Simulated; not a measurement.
# Na4Cl8Te2, PBEsol: a self-consistent calculation at fixed positions

Program: an electronic-structure code (development build), plane waves with its own PAW datasets. The cell is a known structure type with other elements put in, at an estimated volume. It was generated, and needn't be a real material.

## Input

Lengths are in Å, energies in eV and positions fractional. Keys for the starting density, mixing and convergence are left out.

```yaml
crystal:
  lattice:
    - [4.134633, 0.0, 0.0]
    - [0.0, 12.160902, 0.0]
    - [-0.314155, 0.0, 7.297654]
  atoms:
    - { symbol: Na, position: [0.5153, 0.179, 0.4035] }
    - { symbol: Na, position: [0.4847, 0.679, 0.0965] }
    - { symbol: Na, position: [0.4847, 0.821, 0.5965] }
    - { symbol: Na, position: [0.5153, 0.321, 0.9035] }
    - { symbol: Cl, position: [0.0064, 0.1963, 0.121] }
    - { symbol: Cl, position: [0.9936, 0.6963, 0.379] }
    - { symbol: Cl, position: [0.9936, 0.8037, 0.879] }
    - { symbol: Cl, position: [0.0064, 0.3037, 0.621] }
    - { symbol: Te, position: [0.0, 0.0, 0.0] }
    - { symbol: Te, position: [0.0, 0.5, 0.5] }
    - { symbol: Cl, position: [0.4433, 0.9528, 0.2479] }
    - { symbol: Cl, position: [0.5567, 0.4528, 0.2521] }
    - { symbol: Cl, position: [0.5567, 0.0472, 0.7521] }
    - { symbol: Cl, position: [0.4433, 0.5472, 0.7479] }
kpoints:
  mp_grid: { grid: [4, 2, 3], shift: [0.5, 0.0, 0.5] }
magnetization:
  spin_polarized: false
scf:
  occupations: { method: fermi_dirac }
  lower_state_search: "off"
hamiltonian:
  pseudopotentials: { kind: paw }
  xc: pbesol
basis:
  ecutwfc: 420
```

## Result

- Free energy: -28207.0485 eV per cell, -2014.7892 eV per atom (its zero depends on the PAW datasets)
- Energy extrapolated to zero smearing: -28207.0300 eV per cell
- Valence electrons: 124
- k-points at the start of the run: 12
- Spin: not polarised

Electrons near each atom are the smooth valence density's integral over a sphere (radii in Å: Na 1.40, Cl 1.28, Te 1.40). The spheres may overlap, only waves up to 11 Å⁻¹ are summed, and the values aren't ionic charges.

| Atom | Electrons |
|---|---|
| Na 1 | 8.15 |
| Na 2 | 8.15 |
| Na 3 | 8.15 |
| Na 4 | 8.15 |
| Cl 5 | 6.21 |
| Cl 6 | 6.21 |
| Cl 7 | 6.21 |
| Cl 8 | 6.21 |
| Te 9 | 13.99 |
| Te 10 | 13.99 |
| Cl 11 | 6.19 |
| Cl 12 | 6.19 |
| Cl 13 | 6.19 |
| Cl 14 | 6.19 |

Long-wave Fourier components of the smooth valence density, as its integral over the cell times exp(-iG·r), in electrons:

| h k l | d, Å | Re | Im |
|---|---|---|---|
| 0 1 1 | 6.257 | 22.1 | 0.00 |
| 0 1 -1 | 6.257 | 22.1 | 0.00 |
| 0 2 0 | 6.080 | 8.49 | 0.00 |
| 0 2 1 | 4.671 | -10.6 | 0.00 |
| 0 2 -1 | 4.671 | 10.6 | 0.00 |
| 1 0 0 | 4.131 | -5.00 | 0.00 |
| 1 1 0 | 3.911 | 3.73 | 0.00 |
| 1 -1 0 | 3.911 | -3.73 | 0.00 |
| 0 0 2 | 3.649 | 14.5 | 0.00 |
| 0 3 1 | 3.544 | 33.3 | 0.00 |
| 0 3 -1 | 3.544 | 33.3 | 0.00 |
| 1 1 -1 | 3.507 | 39.7 | 0.00 |
| 1 -1 -1 | 3.507 | 39.7 | 0.00 |
| 0 1 2 | 3.495 | 7.86 | 0.00 |

This state isn't known to be the ground state.
